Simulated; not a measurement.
# Cl8Tl2PdHg2, PBE: a self-consistent calculation at fixed positions

Program: an electronic-structure code (development build), plane waves with its own PAW datasets. The cell is disordered. It was generated, and needn't be a real material.

## Input

Lengths are in Å, energies in eV and positions fractional. Keys for the starting density, mixing and convergence are left out.

```yaml
crystal:
  lattice:
    - [8.107911, 0.345936, 0.144208]
    - [-0.836171, 6.783394, 0.42858]
    - [0.257657, -0.204384, 7.099469]
  atoms:
    - { symbol: Cl, position: [0.011012, 0.342882, 0.996725] }
    - { symbol: Cl, position: [0.751382, 0.874027, 0.753334] }
    - { symbol: Tl, position: [0.67822, 0.078673, 0.141372] }
    - { symbol: Tl, position: [0.426731, 0.413608, 0.651984] }
    - { symbol: Pd, position: [0.957342, 0.522228, 0.586212] }
    - { symbol: Cl, position: [0.199318, 0.004895, 0.716056] }
    - { symbol: Cl, position: [0.688107, 0.516158, 0.972068] }
    - { symbol: Hg, position: [0.001182, 0.792464, 0.06125] }
    - { symbol: Hg, position: [0.282134, 0.173132, 0.236263] }
    - { symbol: Cl, position: [0.952864, 0.019822, 0.436179] }
    - { symbol: Cl, position: [0.482542, 0.870814, 0.508384] }
    - { symbol: Cl, position: [0.269609, 0.619585, 0.293973] }
    - { symbol: Cl, position: [0.421221, 0.778732, 0.933615] }
kpoints:
  mp_grid: { grid: [3, 3, 3], shift: [0.5, 0.0, 0.0] }
magnetization:
  spin_polarized: false
scf:
  occupations: { method: fermi_dirac }
  lower_state_search: "off"
hamiltonian:
  pseudopotentials: { kind: paw }
  xc: pbe
basis:
  ecutwfc: 420
```

## Result

- Free energy: -66123.1149 eV per cell, -5086.3935 eV per atom (its zero depends on the PAW datasets)
- Energy extrapolated to zero smearing: -66122.8429 eV per cell
- Valence electrons: 140
- k-points at the start of the run: 14
- Spin: not polarised

Electrons near each atom are the smooth valence density's integral over a sphere (radii in Å: Cl 1.28, Tl 1.40, Pd 1.40, Hg 1.40). The spheres may overlap, only waves up to 11 Å⁻¹ are summed, and the values aren't ionic charges.

| Atom | Electrons |
|---|---|
| Cl 1 | 6.05 |
| Cl 2 | 6.00 |
| Tl 3 | 11.10 |
| Tl 4 | 11.08 |
| Pd 5 | 16.72 |
| Cl 6 | 6.02 |
| Cl 7 | 6.05 |
| Hg 8 | 18.26 |
| Hg 9 | 18.35 |
| Cl 10 | 6.02 |
| Cl 11 | 6.03 |
| Cl 12 | 6.03 |
| Cl 13 | 6.01 |

Long-wave Fourier components of the smooth valence density, as its integral over the cell times exp(-iG·r), in electrons:

| h k l | d, Å | Re | Im |
|---|---|---|---|
| 1 0 0 | 8.079 | 14.9 | -11.0 |
| 0 0 1 | 7.093 | 8.13 | -7.99 |
| 0 1 0 | 6.823 | 5.15 | 6.24 |
| 1 0 1 | 5.483 | -8.20 | 6.23 |
| 1 -1 0 | 5.432 | 5.01 | -14.4 |
| 1 0 -1 | 5.190 | 17.1 | 8.97 |
| 1 1 0 | 5.018 | -16.8 | 11.5 |
| 0 1 1 | 5.003 | -0.32 | -12.0 |
| 0 1 -1 | 4.836 | 23.4 | 28.1 |
| 1 -1 1 | 4.334 | 0.21 | -9.50 |
| 1 -1 -1 | 4.292 | 6.08 | -5.81 |
| 1 1 1 | 4.216 | 19.6 | 9.32 |
| 2 0 0 | 4.040 | 12.4 | 15.0 |
| 1 1 -1 | 3.987 | -1.36 | 3.93 |

This state isn't known to be the ground state.
